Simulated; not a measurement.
# SnNbF6, LDA with spin-orbit coupling: a self-consistent calculation at fixed positions

Program: an electronic-structure code (development build), plane waves with its own PAW datasets. The cell is a known structure type with other elements put in, at an estimated volume. It was generated, and needn't be a real material.

## Input

Lengths are in Å, energies in eV and positions fractional. Keys for the starting density, mixing and convergence are left out.

```yaml
crystal:
  lattice:
    - [2.731966, 4.731896, 0.0]
    - [-2.731966, 4.731896, 0.0]
    - [0.0, -3.154598, 4.758974]
  atoms:
    - { symbol: Sn, position: [0.0, 0.0, 0.0] }
    - { symbol: Nb, position: [0.5, 0.5, 0.5] }
    - { symbol: F, position: [0.421, 0.809, 0.249] }
    - { symbol: F, position: [0.019, 0.421, 0.249] }
    - { symbol: F, position: [0.809, 0.019, 0.249] }
    - { symbol: F, position: [0.579, 0.191, 0.751] }
    - { symbol: F, position: [0.981, 0.579, 0.751] }
    - { symbol: F, position: [0.191, 0.981, 0.751] }
kpoints:
  mp_grid: { grid: [4, 4, 4], shift: [0.0, 0.0, 0.0] }
magnetization:
  noncollinear: true
  spin_orbit: true
scf:
  occupations: { method: fermi_dirac }
hamiltonian:
  pseudopotentials: { kind: paw_fr }
  xc: lda
basis:
  ecutwfc: 420
```

## Result

- Free energy: -15085.4441 eV per cell, -1885.6805 eV per atom (its zero depends on the PAW datasets)
- Energy extrapolated to zero smearing: -15085.2422 eV per cell
- Valence electrons: 69
- k-points at the start of the run: 64 (the crystal's symmetry wasn't imposed)
- Spin: spinor wavefunctions, with every site's spin moment under 0.01 μB

Electrons near each atom are the smooth valence density's integral over a sphere (radii in Å: Sn 1.40, Nb 1.40, F 0.96). The spheres may overlap, only waves up to 11 Å⁻¹ are summed, and the values aren't ionic charges.

| Atom | Electrons |
|---|---|
| Sn 1 | 12.46 |
| Nb 2 | 10.68 |
| F 3 | 6.63 |
| F 4 | 6.63 |
| F 5 | 6.63 |
| F 6 | 6.63 |
| F 7 | 6.63 |
| F 8 | 6.63 |

Long-wave Fourier components of the smooth valence density, as its integral over the cell times exp(-iG·r), in electrons:

| h k l | d, Å | Re | Im |
|---|---|---|---|
| 0 0 1 | 4.759 | 1.43 | 0.00 |
| 0 1 0 | 4.492 | 7.21 | 0.00 |
| 1 0 0 | 4.492 | 7.21 | 0.00 |
| 1 1 -1 | 4.492 | 7.21 | 0.00 |
| 0 1 -1 | 3.944 | 13.9 | 0.00 |
| 1 0 -1 | 3.944 | 13.9 | 0.00 |
| 1 1 0 | 3.944 | 13.9 | 0.00 |
| 0 1 1 | 2.849 | 17.6 | 0.00 |
| 1 0 1 | 2.849 | 17.6 | 0.00 |
| 1 1 -2 | 2.849 | 17.6 | 0.00 |
| 1 -1 0 | 2.732 | -0.17 | 0.00 |
| 1 2 -1 | 2.732 | -0.17 | 0.00 |
| 2 1 -1 | 2.732 | -0.17 | 0.00 |
| 0 1 -2 | 2.445 | -3.18 | 0.00 |

A later search on this cell and these settings reached a state 95 meV per atom lower, so the state above isn't the ground state.
